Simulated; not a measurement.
# V4C4O12, PBE +U: a self-consistent calculation at fixed positions

Program: an electronic-structure code (development build), plane waves with its own PAW datasets. The cell is a known structure type with other elements put in, at an estimated volume. It was generated, and needn't be a real material.

## Input

Lengths are in Å, energies in eV and positions fractional. Keys for the starting density, mixing and convergence are left out.

```yaml
crystal:
  lattice:
    - [4.4946539, -2.59498655, 4.85394504]
    - [-2.24732744, 3.89248476, 0.0]
    - [4.4946539, 2.59498655, -4.85394504]
  atoms:
    - { symbol: V, position: [0.0, 0.0, 0.0], spin: 2.0 }
    - { symbol: V, position: [0.5, 0.0, 0.5], spin: -2.0 }
    - { symbol: V, position: [0.0, 0.0, 0.5], spin: 2.0 }
    - { symbol: V, position: [0.5, 0.0, 0.0], spin: -2.0 }
    - { symbol: C, position: [0.0, 0.5, 0.25] }
    - { symbol: C, position: [0.5, 0.5, 0.75] }
    - { symbol: C, position: [0.0, 0.5, 0.75] }
    - { symbol: C, position: [0.5, 0.5, 0.25] }
    - { symbol: O, position: [0.13835, 0.5, 0.38835] }
    - { symbol: O, position: [0.63835, 0.5, 0.88835] }
    - { symbol: O, position: [0.0, 0.7767, 0.25] }
    - { symbol: O, position: [0.5, 0.7767, 0.75] }
    - { symbol: O, position: [0.36165, 0.2233, 0.61165] }
    - { symbol: O, position: [0.86165, 0.2233, 0.11165] }
    - { symbol: O, position: [0.36165, 0.5, 0.11165] }
    - { symbol: O, position: [0.86165, 0.5, 0.61165] }
    - { symbol: O, position: [0.0, 0.2233, 0.75] }
    - { symbol: O, position: [0.5, 0.2233, 0.25] }
    - { symbol: O, position: [0.13835, 0.7767, 0.88835] }
    - { symbol: O, position: [0.63835, 0.7767, 0.38835] }
kpoints:
  mp_grid: { grid: [4, 5, 3], shift: [0.5, 0.0, 0.0] }
magnetization:
  spin_polarized: true
scf:
  occupations: { method: fermi_dirac, width: 0.1493 }
hamiltonian:
  pseudopotentials: { kind: paw }
  xc: pbe
  hubbard:
    projectors: all-electron-ortho-atomic
    sites: [{ species: V, l: d, u_eff: 3.55 }]
basis:
  ecutwfc: 420
```

## Result

- Free energy: -19455.6267 eV per cell, -972.7813 eV per atom (its zero depends on the PAW datasets)
- Energy extrapolated to zero smearing: -19455.6265 eV per cell
- Valence electrons: 140
- k-points at the start of the run: 30
- Spin: collinear
- Total spin moment of the cell: about 0.0 μB

Electrons near each atom are the smooth valence density's integral over a sphere (radii in Å: V 1.40, C 1.06, O 0.95). The spheres may overlap, only waves up to 11 Å⁻¹ are summed, and the values aren't ionic charges. The spin moments are the program's own, from other spheres that don't overlap.

| Atom | Electrons | Spin moment, μB |
|---|---|---|
| V 1 | 12.74 | 2.16 |
| V 2 | 12.74 | -2.16 |
| V 3 | 12.74 | 2.16 |
| V 4 | 12.74 | -2.16 |
| C 5 | 6.53 | 0.01 |
| C 6 | 6.53 | -0.01 |
| C 7 | 6.53 | 0.01 |
| C 8 | 6.53 | -0.01 |
| O 9 | 6.13 | 0.00 |
| O 10 | 6.13 | 0.00 |
| O 11 | 6.13 | -0.01 |
| O 12 | 6.13 | 0.01 |
| O 13 | 6.13 | 0.00 |
| O 14 | 6.13 | 0.00 |
| O 15 | 6.13 | 0.00 |
| O 16 | 6.13 | 0.00 |
| O 17 | 6.13 | -0.01 |
| O 18 | 6.13 | 0.01 |
| O 19 | 6.13 | 0.00 |
| O 20 | 6.13 | 0.00 |

Long-wave Fourier components of the smooth valence density, as its integral over the cell times exp(-iG·r), in electrons:

| h k l | d, Å | Re | Im |
|---|---|---|---|
| 0 1 0 | 3.433 | 14.6 | 0.00 |
| 2 -1 0 | 3.433 | 14.6 | 0.00 |
| 0 0 2 | 3.433 | 14.6 | 0.00 |
| 2 0 0 | 2.659 | 48.7 | 0.00 |
| 0 1 -2 | 2.659 | 48.7 | 0.00 |
| 2 -1 -2 | 2.659 | 48.7 | 0.00 |
| 2 0 -2 | 2.427 | -23.6 | 0.00 |
| 2 -2 0 | 2.247 | 13.9 | 0.00 |
| 0 1 2 | 2.247 | 13.9 | 0.00 |
| 2 -1 2 | 2.247 | 13.9 | 0.00 |
| 1 1 1 | 2.039 | 29.0 | 0.00 |
| 3 -1 1 | 2.039 | -29.0 | 0.00 |
| 1 -2 1 | 2.039 | -29.0 | 0.00 |
| 3 -2 -1 | 2.039 | 29.0 | 0.00 |

This state isn't known to be the ground state.
